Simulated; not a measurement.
# W2Zn2O8, PBE with spin-orbit coupling: a self-consistent calculation at fixed positions

Program: an electronic-structure code (development build), plane waves with its own PAW datasets. The cell is a known structure type with other elements put in, then strained and with its atoms displaced. It was generated, and needn't be a real material.

## Input

Lengths are in Å, energies in eV and positions fractional. Keys for the starting density, mixing and convergence are left out.

```yaml
crystal:
  lattice:
    - [4.796846, 0.00872, 0.024603]
    - [0.01065, 5.937196, -0.029055]
    - [-0.0015, -0.024841, 4.99813]
  atoms:
    - { symbol: W, position: [0.005901, 0.81076, 0.250676] }
    - { symbol: W, position: [0.014105, 0.185768, 0.751262] }
    - { symbol: Zn, position: [0.491872, 0.685458, 0.759473] }
    - { symbol: Zn, position: [0.48735, 0.316949, 0.245464] }
    - { symbol: O, position: [0.274304, 0.638843, 0.407602] }
    - { symbol: O, position: [0.724029, 0.625765, 0.126441] }
    - { symbol: O, position: [0.752838, 0.391627, 0.598503] }
    - { symbol: O, position: [0.27553, 0.390408, 0.889894] }
    - { symbol: O, position: [0.799999, 0.876608, 0.540484] }
    - { symbol: O, position: [0.216146, 0.880452, 0.918693] }
    - { symbol: O, position: [0.214915, 0.090413, 0.442388] }
    - { symbol: O, position: [0.807927, 0.104858, 0.048017] }
kpoints:
  mp_grid: { grid: [4, 3, 4], shift: [0.5, 0.0, 0.5] }
magnetization:
  noncollinear: true
  spin_orbit: true
scf:
  occupations: { method: fermi_dirac }
hamiltonian:
  pseudopotentials: { kind: paw_fr }
  xc: pbe
basis:
  ecutwfc: 420
```

## Result

- Free energy: -31998.7607 eV per cell, -2666.5634 eV per atom (its zero depends on the PAW datasets)
- Energy extrapolated to zero smearing: -31998.7607 eV per cell
- Valence electrons: 100
- k-points at the start of the run: 24
- Spin: spinor wavefunctions, with every site's spin moment under 0.01 μB

Electrons near each atom are the smooth valence density's integral over a sphere (radii in Å: W 1.40, Zn 1.40, O 0.95). The spheres may overlap, only waves up to 11 Å⁻¹ are summed, and the values aren't ionic charges.

| Atom | Electrons |
|---|---|
| W 1 | 13.46 |
| W 2 | 13.14 |
| Zn 3 | 11.47 |
| Zn 4 | 11.11 |
| O 5 | 5.74 |
| O 6 | 5.71 |
| O 7 | 5.63 |
| O 8 | 5.70 |
| O 9 | 5.80 |
| O 10 | 5.74 |
| O 11 | 5.77 |
| O 12 | 5.76 |

Long-wave Fourier components of the smooth valence density, as its integral over the cell times exp(-iG·r), in electrons:

| h k l | d, Å | Re | Im |
|---|---|---|---|
| 0 1 0 | 5.937 | 1.14 | 2.72 |
| 0 0 1 | 4.998 | -0.48 | 0.25 |
| 1 0 0 | 4.797 | 3.83 | -2.90 |
| 0 1 -1 | 3.842 | -3.80 | -1.15 |
| 0 1 1 | 3.805 | 3.07 | -1.36 |
| 1 1 0 | 3.738 | 19.7 | -1.50 |
| 1 -1 0 | 3.724 | 19.8 | -0.38 |
| 1 0 1 | 3.469 | 0.76 | 0.29 |
| 1 0 -1 | 3.452 | -3.31 | -0.64 |
| 1 -1 1 | 3.001 | -26.2 | 0.88 |
| 1 1 -1 | 2.997 | -24.7 | 0.20 |
| 1 1 1 | 2.990 | 27.7 | 1.94 |
| 1 -1 -1 | 2.972 | 26.4 | 3.99 |
| 0 2 0 | 2.969 | -17.0 | 0.42 |

This state isn't known to be the ground state.
